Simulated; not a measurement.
# Fe10Dy2, PBE: a self-consistent calculation at fixed positions

Program: an electronic-structure code (development build), plane waves with its own PAW datasets. The cell is a known structure type with other elements put in, at an estimated volume. It was generated, and needn't be a real material.

## Input

Lengths are in Å, energies in eV and positions fractional. Keys for the starting density, mixing and convergence are left out.

```yaml
crystal:
  lattice:
    - [3.41365661, 3.41365661, 6.82731321]
    - [6.82731321, 3.41365661, 3.41365661]
    - [3.41365661, 6.82731321, 3.41365661]
  atoms:
    - { symbol: Fe, position: [0.3125, 0.3125, 0.3125] }
    - { symbol: Fe, position: [0.8125, 0.8125, 0.8125] }
    - { symbol: Fe, position: [0.0625, 0.5625, 0.0625] }
    - { symbol: Fe, position: [0.5625, 0.0625, 0.5625] }
    - { symbol: Fe, position: [0.0625, 0.5625, 0.5625] }
    - { symbol: Fe, position: [0.5625, 0.0625, 0.0625] }
    - { symbol: Fe, position: [0.0625, 0.0625, 0.5625] }
    - { symbol: Fe, position: [0.5625, 0.5625, 0.0625] }
    - { symbol: Dy, position: [0.0, 0.0, 0.0] }
    - { symbol: Dy, position: [0.5, 0.5, 0.5] }
    - { symbol: Fe, position: [0.125, 0.125, 0.125] }
    - { symbol: Fe, position: [0.625, 0.625, 0.625] }
kpoints:
  mp_grid: { grid: [5, 5, 5], shift: [0.0, 0.0, 0.0] }
magnetization:
  spin_polarized: true
scf:
  occupations: { method: fermi_dirac, width: 0.0742 }
hamiltonian:
  pseudopotentials: { kind: paw }
  xc: pbe
basis:
  ecutwfc: 420
```

## Result

- Free energy: -66014.5480 eV per cell, -5501.2123 eV per atom (its zero depends on the PAW datasets)
- Energy extrapolated to zero smearing: -66014.3554 eV per cell
- Valence electrons: 200
- k-points at the start of the run: 63 (the crystal's symmetry wasn't imposed)
- Spin: collinear
- Total spin moment of the cell: about 10.6 μB

Electrons near each atom are the smooth valence density's integral over a sphere (radii in Å: Fe 1.40, Dy 1.40). The spheres may overlap, only waves up to 11 Å⁻¹ are summed, and the values aren't ionic charges. The spin moments are the program's own, from other spheres that don't overlap.

| Atom | Electrons | Spin moment, μB |
|---|---|---|
| Fe 1 | 16.10 | 1.95 |
| Fe 2 | 16.10 | 1.95 |
| Fe 3 | 16.11 | 1.94 |
| Fe 4 | 16.11 | 1.94 |
| Fe 5 | 16.11 | 1.94 |
| Fe 6 | 16.11 | 1.94 |
| Fe 7 | 16.11 | 1.94 |
| Fe 8 | 16.11 | 1.94 |
| Dy 9 | 18.16 | -5.03 |
| Dy 10 | 18.16 | -5.03 |
| Fe 11 | 15.44 | 2.89 |
| Fe 12 | 15.44 | 2.89 |

Long-wave Fourier components of the smooth valence density, as its integral over the cell times exp(-iG·r), in electrons:

| h k l | d, Å | Re | Im |
|---|---|---|---|
| 2 2 2 | 3.942 | -7.06 | -10.9 |
| 1 0 1 | 3.942 | -7.06 | 10.9 |
| 1 1 0 | 3.942 | -7.06 | 10.9 |
| 0 1 1 | 3.942 | -7.06 | 10.9 |
| 1 1 2 | 3.414 | 3.00 | 0.00 |
| 1 2 1 | 3.414 | 3.00 | 0.00 |
| 2 1 1 | 3.414 | 3.00 | 0.00 |
| 2 3 3 | 2.414 | 40.6 | 0.00 |
| 3 2 3 | 2.414 | 40.6 | 0.00 |
| 3 3 2 | 2.414 | 40.6 | 0.00 |
| 0 1 -1 | 2.414 | 40.6 | 0.00 |
| 1 -1 0 | 2.414 | 40.6 | 0.00 |
| 1 0 -1 | 2.414 | 40.6 | 0.00 |
| 3 4 3 | 2.058 | 41.9 | -41.4 |

This state isn't known to be the ground state. An open f shell has many self-consistent states, and a run often ends in a higher one.
